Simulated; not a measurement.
# Co2VGa, r2SCAN with spin-orbit coupling: a self-consistent calculation at fixed positions

Program: an electronic-structure code (development build), plane waves with its own PAW datasets. The cell matches entry 1524871 of the Crystallography Open Database, at 0.974 times its volume per atom.

## Input

Lengths are in Å, energies in eV and positions fractional. Keys for the starting density, mixing and convergence are left out.

```yaml
crystal:
  lattice:
    - [0.0, 2.865769, 2.865769]
    - [2.865769, 0.0, 2.865769]
    - [2.865769, 2.865769, 0.0]
  atoms:
    - { symbol: Co, position: [0.25, 0.25, 0.25] }
    - { symbol: Co, position: [0.75, 0.75, 0.75] }
    - { symbol: V, position: [0.5, 0.5, 0.5] }
    - { symbol: Ga, position: [0.0, 0.0, 0.0] }
kpoints:
  mp_grid: { grid: [5, 5, 5], shift: [0.0, 0.0, 0.0] }
magnetization:
  noncollinear: true
  spin_orbit: true
scf:
  occupations: { method: gaussian, width: 0.2059 }
hamiltonian:
  pseudopotentials: { kind: paw_fr }
  xc: r2scan
basis:
  ecutwfc: 500
```

## Result

- Free energy: -16964.9868 eV per cell, -4241.2467 eV per atom (its zero depends on the PAW datasets)
- Energy extrapolated to zero smearing: -16964.9114 eV per cell
- Valence electrons: 60
- k-points at the start of the run: 10
- Spin: spinor wavefunctions, with every site's spin moment under 0.01 μB

Electrons near each atom are the smooth valence density's integral over a sphere (radii in Å: Co 1.39, V 1.40, Ga 1.40). The spheres may overlap, only waves up to 11 Å⁻¹ are summed, and the values aren't ionic charges.

| Atom | Electrons |
|---|---|
| Co 1 | 17.01 |
| Co 2 | 17.01 |
| V 3 | 12.35 |
| Ga 4 | 12.56 |

Long-wave Fourier components of the smooth valence density, as its integral over the cell times exp(-iG·r), in electrons:

| h k l | d, Å | Re | Im |
|---|---|---|---|
| 0 0 1 | 3.309 | 0.69 | 0.00 |
| 0 1 0 | 3.309 | 0.69 | 0.00 |
| 1 0 0 | 3.309 | 0.69 | 0.00 |
| 1 1 1 | 3.309 | 0.69 | 0.00 |
| 0 1 1 | 2.866 | -7.80 | 0.00 |
| 1 0 1 | 2.866 | -7.80 | 0.00 |
| 1 1 0 | 2.866 | -7.80 | 0.00 |
| 0 1 -1 | 2.026 | 32.0 | 0.00 |
| 1 0 -1 | 2.026 | 32.0 | 0.00 |
| 1 1 2 | 2.026 | 32.0 | 0.00 |
| 1 -1 0 | 2.026 | 32.0 | 0.00 |
| 1 2 1 | 2.026 | 32.0 | 0.00 |
| 2 1 1 | 2.026 | 32.0 | 0.00 |
| 0 1 2 | 1.728 | 1.49 | 0.00 |

A later search on this cell and these settings reached a state 159 meV per atom lower, so the state above isn't the ground state.
